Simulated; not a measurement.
# S4Nb2Na2, PBEsol with spin-orbit coupling: a self-consistent calculation at fixed positions

Program: an electronic-structure code (development build), plane waves with its own PAW datasets. The cell is strained, with displaced atoms. It was generated, and needn't be a real material.

## Input

Lengths are in Å, energies in eV and positions fractional. Keys for the starting density, mixing and convergence are left out.

```yaml
crystal:
  lattice:
    - [1.689073, 2.92218, 0.000168]
    - [-1.730209, 2.94593, -0.012855]
    - [0.056178, -0.031598, 14.57817]
  atoms:
    - { symbol: S, position: [0.344816, 0.30955, 0.143574] }
    - { symbol: S, position: [0.640944, 0.69432, 0.631027] }
    - { symbol: S, position: [0.337993, 0.344386, 0.350249] }
    - { symbol: S, position: [0.671363, 0.671537, 0.866725] }
    - { symbol: Nb, position: [0.973323, 0.029367, 0.24919], spin: 1, spin_axis: [0.00385, -0.00217, 0.99999] }
    - { symbol: Nb, position: [0.972247, 0.032916, 0.744077], spin: 1, spin_axis: [0.00385, -0.00217, 0.99999] }
    - { symbol: Na, position: [0.974428, 0.057385, 0.00113] }
    - { symbol: Na, position: [0.004173, 0.990352, 0.505256] }
kpoints:
  mp_grid: { grid: [6, 6, 2], shift: [0.0, 0.0, 0.0] }
magnetization:
  noncollinear: true
  spin_orbit: true
scf:
  occupations: { method: fermi_dirac }
hamiltonian:
  pseudopotentials: { kind: paw_fr }
  xc: pbesol
basis:
  ecutwfc: 420
```

## Result

- Free energy: -15493.9294 eV per cell, -1936.7412 eV per atom (its zero depends on the PAW datasets)
- Energy extrapolated to zero smearing: -15493.9191 eV per cell
- Valence electrons: 68
- k-points at the start of the run: 72
- Spin: spinor wavefunctions, with every site's spin moment under 0.01 μB

Electrons near each atom are the smooth valence density's integral over a sphere (radii in Å: S 1.32, Nb 1.40, Na 1.40). The spheres may overlap, only waves up to 11 Å⁻¹ are summed, and the values aren't ionic charges.

| Atom | Electrons |
|---|---|
| S 1 | 5.51 |
| S 2 | 5.45 |
| S 3 | 5.54 |
| S 4 | 5.34 |
| Nb 5 | 11.55 |
| Nb 6 | 11.20 |
| Na 7 | 8.37 |
| Na 8 | 8.38 |

Long-wave Fourier components of the smooth valence density, as the integral over the cell of the density times exp(-iG·r), in electrons:

| h k l | d, Å | Re | Im |
|---|---|---|---|
| 0 0 1 | 14.578 | -0.28 | -0.47 |
| 0 0 2 | 7.289 | -9.98 | -1.75 |
| 0 0 3 | 4.859 | 1.05 | 2.80 |
| 0 0 4 | 3.644 | 17.5 | -0.43 |
| 0 1 0 | 2.972 | 21.4 | -4.42 |
| 1 0 0 | 2.936 | 20.5 | 3.02 |
| 1 1 0 | 2.934 | 21.0 | -1.26 |
| 0 1 -1 | 2.917 | 6.16 | -3.46 |
| 0 0 5 | 2.916 | -1.30 | 1.43 |
| 0 1 1 | 2.907 | -7.24 | -2.63 |
| 1 0 1 | 2.881 | -6.31 | 1.56 |
| 1 1 -1 | 2.878 | -7.11 | -1.61 |
| 1 0 -1 | 2.876 | 6.10 | 1.04 |
| 1 1 1 | 2.874 | 5.78 | -1.41 |

This state isn't known to be the ground state.
